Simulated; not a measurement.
# Zr4C2S2, PBE0: a self-consistent calculation at fixed positions

Program: an electronic-structure code (development build), plane waves with its own PAW datasets. The cell is strained, with displaced atoms. It was generated, and needn't be a real material.

## Input

Lengths are in Å, energies in eV and positions fractional. Keys for the starting density, mixing and convergence are left out.

```yaml
crystal:
  lattice:
    - [1.719165, 2.969097, 0.013264]
    - [-1.734685, 2.978058, -0.059067]
    - [0.25793, -0.094299, 12.283711]
  atoms:
    - { symbol: Zr, position: [0.347092, 0.357389, 0.094958] }
    - { symbol: Zr, position: [0.653611, 0.766814, 0.596324] }
    - { symbol: Zr, position: [0.326308, 0.40626, 0.410407] }
    - { symbol: Zr, position: [0.644344, 0.666471, 0.892639] }
    - { symbol: C, position: [0.048865, 0.914348, 0.984699] }
    - { symbol: C, position: [0.972992, 0.020502, 0.505598] }
    - { symbol: S, position: [0.750513, 0.626274, 0.246263] }
    - { symbol: S, position: [0.290712, 0.325517, 0.743416] }
kpoints:
  mp_grid: { grid: [4, 4, 1], shift: [0, 0, 0] }
magnetization:
  spin_polarized: false
scf:
  occupations: { method: fermi_dirac, width: 0.1237 }
hamiltonian:
  pseudopotentials: { kind: paw }
  xc: pbe0
basis:
  ecutwfc: 420
```

## Result

The hybrid ran on the mesh above. Its free energy and density were then corrected to a 6×6×2 mesh, by adding the change that a PBE run showed between the two meshes.

- Free energy: -19060.6198 eV per cell, -2382.5775 eV per atom (its zero depends on the PAW datasets)
- Valence electrons: 68
- k-points at the start of the run: 10
- Spin: not polarised

Electrons near each atom are the smooth valence density's integral over a sphere (radii in Å: Zr 1.40, C 1.06, S 1.32). The spheres may overlap, only waves up to 11 Å⁻¹ are summed, and the values aren't ionic charges.

| Atom | Electrons |
|---|---|
| Zr 1 | 10.10 |
| Zr 2 | 10.40 |
| Zr 3 | 10.20 |
| Zr 4 | 10.26 |
| C 5 | 3.92 |
| C 6 | 4.02 |
| S 7 | 5.50 |
| S 8 | 5.62 |

Long-wave Fourier components of the smooth valence density, as the integral over the cell of the density times exp(-iG·r), in electrons:

| h k l | d, Å | Re | Im |
|---|---|---|---|
| 0 0 1 | 12.274 | -0.80 | 1.62 |
| 0 0 2 | 6.137 | 10.9 | -0.09 |
| 0 0 3 | 4.091 | -2.26 | 0.53 |
| 0 0 4 | 3.069 | -7.70 | 0.49 |
| 0 1 0 | 2.991 | -9.38 | 3.55 |
| 1 0 0 | 2.979 | -8.84 | -0.77 |
| 1 1 0 | 2.973 | -8.60 | 3.72 |
| 0 1 -1 | 2.936 | 4.53 | -4.19 |
| 1 0 1 | 2.914 | -6.33 | -2.12 |
| 1 1 -1 | 2.900 | -5.73 | 0.90 |
| 1 1 1 | 2.880 | 8.95 | -4.51 |
| 0 1 1 | 2.877 | -8.44 | 3.77 |
| 1 0 -1 | 2.876 | 5.07 | 0.28 |
| 0 1 -2 | 2.737 | 4.14 | 5.01 |

This state isn't known to be the ground state.
